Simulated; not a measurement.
# Br8Pa2, PBEsol +U: a self-consistent calculation at fixed positions

Program: an electronic-structure code (development build), plane waves with its own PAW datasets. The cell is strained, with displaced atoms. It was generated, and needn't be a real material.

## Input

Lengths are in Å, energies in eV and positions fractional. Keys for the starting density, mixing and convergence are left out.

```yaml
crystal:
  lattice:
    - [-4.659614, 4.431859, 3.923721]
    - [4.506121, -4.44261, 3.765426]
    - [4.56583, 4.348826, -3.935644]
  atoms:
    - { symbol: Br, position: [0.346315, 0.788206, 0.552055] }
    - { symbol: Br, position: [0.808812, 0.767855, 0.451596] }
    - { symbol: Br, position: [0.756971, 0.802956, 0.946541] }
    - { symbol: Br, position: [0.828639, 0.36975, 0.073986] }
    - { symbol: Br, position: [0.647763, 0.208764, 0.467376] }
    - { symbol: Br, position: [0.212605, 0.642209, 0.949861] }
    - { symbol: Br, position: [0.24445, 0.185218, 0.053961] }
    - { symbol: Br, position: [0.18674, 0.223623, 0.534345] }
    - { symbol: Pa, position: [0.143006, 0.88488, 0.253509] }
    - { symbol: Pa, position: [0.888669, 0.137312, 0.75101] }
kpoints:
  mp_grid: { grid: [3, 3, 3], shift: [0.0, 0.5, 0.5] }
magnetization:
  spin_polarized: false
scf:
  occupations: { method: fermi_dirac }
  lower_state_search: "off"
hamiltonian:
  pseudopotentials: { kind: paw }
  xc: pbesol
  hubbard:
    projectors: all-electron-ortho-atomic
    sites: [{ species: Br, l: p, u_eff: 6.2 }]
basis:
  ecutwfc: 420
```

## Result

- Free energy: -48823.2395 eV per cell, -4882.3240 eV per atom (its zero depends on the PAW datasets)
- Energy extrapolated to zero smearing: -48822.9303 eV per cell
- Valence electrons: 82
- k-points at the start of the run: 14
- Spin: not polarised

Electrons near each atom are the smooth valence density's integral over a sphere (radii in Å: Br 1.40, Pa 1.40). The spheres may overlap, only waves up to 11 Å⁻¹ are summed, and the values aren't ionic charges.

| Atom | Electrons |
|---|---|
| Br 1 | 6.22 |
| Br 2 | 6.24 |
| Br 3 | 6.23 |
| Br 4 | 6.20 |
| Br 5 | 6.28 |
| Br 6 | 6.22 |
| Br 7 | 6.27 |
| Br 8 | 6.28 |
| Pa 9 | 9.54 |
| Pa 10 | 9.53 |

Eigenvalues of the Hubbard occupation matrices (for one spin):

- Br 1 4p: 0.85 0.90 0.93
- Br 2 4p: 0.84 0.92 0.93
- Br 3 4p: 0.85 0.91 0.93
- Br 4 4p: 0.85 0.91 0.94
- Br 5 4p: 0.83 0.90 0.92
- Br 6 4p: 0.84 0.91 0.94
- Br 7 4p: 0.83 0.91 0.92
- Br 8 4p: 0.83 0.91 0.92

Long-wave Fourier components of the smooth valence density, as its integral over the cell times exp(-iG·r), in electrons:

| h k l | d, Å | Re | Im |
|---|---|---|---|
| 1 -1 0 | 6.374 | 0.17 | 0.31 |
| 0 0 1 | 6.241 | -0.85 | -0.64 |
| 1 0 -1 | 5.977 | 14.3 | -0.55 |
| 0 1 -1 | 5.792 | -13.6 | 0.91 |
| 1 0 0 | 5.773 | 14.7 | -1.82 |
| 0 1 0 | 5.753 | 13.8 | -0.33 |
| 1 -1 -1 | 4.533 | 18.8 | 0.66 |
| 1 -1 1 | 4.390 | -18.5 | 1.20 |
| 1 1 -1 | 3.842 | -0.61 | -1.41 |
| 2 -1 -1 | 3.642 | 0.43 | -1.61 |
| 1 0 -2 | 3.596 | -1.40 | 0.01 |
| 2 -1 0 | 3.557 | -0.16 | 1.48 |
| 1 -2 0 | 3.543 | 2.96 | -1.10 |
| 0 1 -2 | 3.519 | 1.30 | 0.14 |

This state isn't known to be the ground state.
